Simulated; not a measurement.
# In2Zr6, PBE: a self-consistent calculation at fixed positions

Program: an electronic-structure code (development build), plane waves with its own PAW datasets. The cell is a known structure type with other elements put in, at an estimated volume. It was generated, and needn't be a real material.

## Input

Lengths are in Å, energies in eV and positions fractional. Keys for the starting density, mixing and convergence are left out.

```yaml
crystal:
  lattice:
    - [5.564067, 0.0, 0.0]
    - [0.0, 5.564067, 0.0]
    - [0.0, 0.0, 5.564067]
  atoms:
    - { symbol: In, position: [0.0, 0.0, 0.0] }
    - { symbol: In, position: [0.5, 0.5, 0.5] }
    - { symbol: Zr, position: [0.25, 0.0, 0.5] }
    - { symbol: Zr, position: [0.5, 0.75, 0.0] }
    - { symbol: Zr, position: [0.75, 0.0, 0.5] }
    - { symbol: Zr, position: [0.5, 0.25, 0.0] }
    - { symbol: Zr, position: [0.0, 0.5, 0.75] }
    - { symbol: Zr, position: [0.0, 0.5, 0.25] }
kpoints:
  mp_grid: { grid: [3, 3, 3], shift: [0.5, 0.5, 0.5] }
magnetization:
  spin_polarized: false
scf:
  occupations: { method: fermi_dirac, width: 0.0206 }
  lower_state_search: "off"
hamiltonian:
  pseudopotentials: { kind: paw }
  xc: pbe
basis:
  ecutwfc: 420
```

## Result

- Free energy: -36300.5308 eV per cell, -4537.5663 eV per atom (its zero depends on the PAW datasets)
- Energy extrapolated to zero smearing: -36300.5211 eV per cell
- Valence electrons: 98
- k-points at the start of the run: 4
- Spin: not polarised

Electrons near each atom are the smooth valence density's integral over a sphere (radii in Å: In 1.40, Zr 1.40). The spheres may overlap, only waves up to 11 Å⁻¹ are summed, and the values aren't ionic charges.

| Atom | Electrons |
|---|---|
| In 1 | 11.74 |
| In 2 | 11.74 |
| Zr 3 | 10.16 |
| Zr 4 | 10.16 |
| Zr 5 | 10.16 |
| Zr 6 | 10.16 |
| Zr 7 | 10.16 |
| Zr 8 | 10.16 |

Long-wave Fourier components of the smooth valence density, as the integral over the cell of the density times exp(-iG·r), in electrons:

| h k l | d, Å | Re | Im |
|---|---|---|---|
| 0 1 1 | 3.934 | 3.04 | 0.00 |
| 0 1 -1 | 3.934 | 3.04 | 0.00 |
| 1 0 1 | 3.934 | 3.04 | 0.00 |
| 1 0 -1 | 3.934 | 3.04 | 0.00 |
| 1 1 0 | 3.934 | 3.04 | 0.00 |
| 1 -1 0 | 3.934 | 3.04 | 0.00 |
| 0 0 2 | 2.782 | 25.2 | 0.00 |
| 0 2 0 | 2.782 | 25.2 | 0.00 |
| 2 0 0 | 2.782 | 25.2 | 0.00 |
| 0 1 2 | 2.488 | 18.3 | 0.00 |
| 0 1 -2 | 2.488 | 18.3 | 0.00 |
| 0 2 1 | 2.488 | -18.3 | 0.00 |
| 0 2 -1 | 2.488 | -18.3 | 0.00 |
| 1 0 2 | 2.488 | -18.3 | 0.00 |

This state isn't known to be the ground state.
